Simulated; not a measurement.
# Ni2Te2, PBE +U: a self-consistent calculation at fixed positions

Program: an electronic-structure code (development build), plane waves with its own PAW datasets. The cell is a known structure type with other elements put in, at an estimated volume. It was generated, and needn't be a real material.

## Input

Lengths are in Å, energies in eV and positions fractional. Keys for the starting density, mixing and convergence are left out.

```yaml
crystal:
  lattice:
    - [2.8857312, 2.8857312, 0.0]
    - [-2.8857312, 2.8857312, 0.0]
    - [0.0, 0.0, 5.7714624]
  atoms:
    - { symbol: Ni, position: [0.0, 0.0, 0.0], spin: 2.0 }
    - { symbol: Ni, position: [0.5, 0.5, 0.5], spin: -2.0 }
    - { symbol: Te, position: [0.0, 0.0, 0.5] }
    - { symbol: Te, position: [0.5, 0.5, 0.0] }
kpoints:
  mp_grid: { grid: [5, 5, 3], shift: [0.0, 0.0, 0.0] }
magnetization:
  spin_polarized: true
scf:
  occupations: { method: gaussian, width: 0.0147 }
hamiltonian:
  pseudopotentials: { kind: paw }
  xc: pbe
  hubbard:
    projectors: all-electron-ortho-atomic
    sites: [{ species: Ni, l: d, u_eff: 6.49 }]
basis:
  ecutwfc: 420
```

## Result

- Free energy: -25635.0266 eV per cell, -6408.7567 eV per atom (its zero depends on the PAW datasets)
- Energy extrapolated to zero smearing: -25635.0266 eV per cell
- Valence electrons: 68
- k-points at the start of the run: 38 (the crystal's symmetry wasn't imposed)
- Spin: collinear
- Total spin moment of the cell: about 0.0 μB

Electrons near each atom are the smooth valence density's integral over a sphere (radii in Å: Ni 1.38, Te 1.40). The spheres may overlap, only waves up to 11 Å⁻¹ are summed, and the values aren't ionic charges. The spin moments are the program's own, from other spheres that don't overlap.

| Atom | Electrons | Spin moment, μB |
|---|---|---|
| Ni 1 | 17.13 | 0.96 |
| Ni 2 | 17.13 | -0.96 |
| Te 3 | 13.94 | 0.05 |
| Te 4 | 13.94 | -0.05 |

Long-wave Fourier components of the smooth valence density, as the integral over the cell of the density times exp(-iG·r), in electrons:

| h k l | d, Å | Re | Im |
|---|---|---|---|
| 0 1 1 | 3.332 | 8.08 | 0.00 |
| 0 1 -1 | 3.332 | 8.08 | 0.00 |
| 1 0 1 | 3.332 | 8.08 | 0.00 |
| 1 0 -1 | 3.332 | 8.08 | 0.00 |
| 0 0 2 | 2.886 | 44.6 | 0.00 |
| 1 1 0 | 2.886 | 44.7 | 0.00 |
| 1 -1 0 | 2.886 | 44.7 | 0.00 |
| 1 1 1 | 2.581 | -0.07 | 0.00 |
| 1 1 -1 | 2.581 | -0.07 | 0.00 |
| 1 -1 1 | 2.581 | 0.07 | 0.00 |
| 1 -1 -1 | 2.581 | 0.07 | 0.00 |
| 0 2 0 | 2.041 | 33.8 | 0.00 |
| 1 1 2 | 2.041 | 33.7 | 0.00 |
| 1 1 -2 | 2.041 | 33.7 | 0.00 |

A later search on this cell and these settings reached a state 5.4 meV per atom lower, so the state above isn't the ground state.
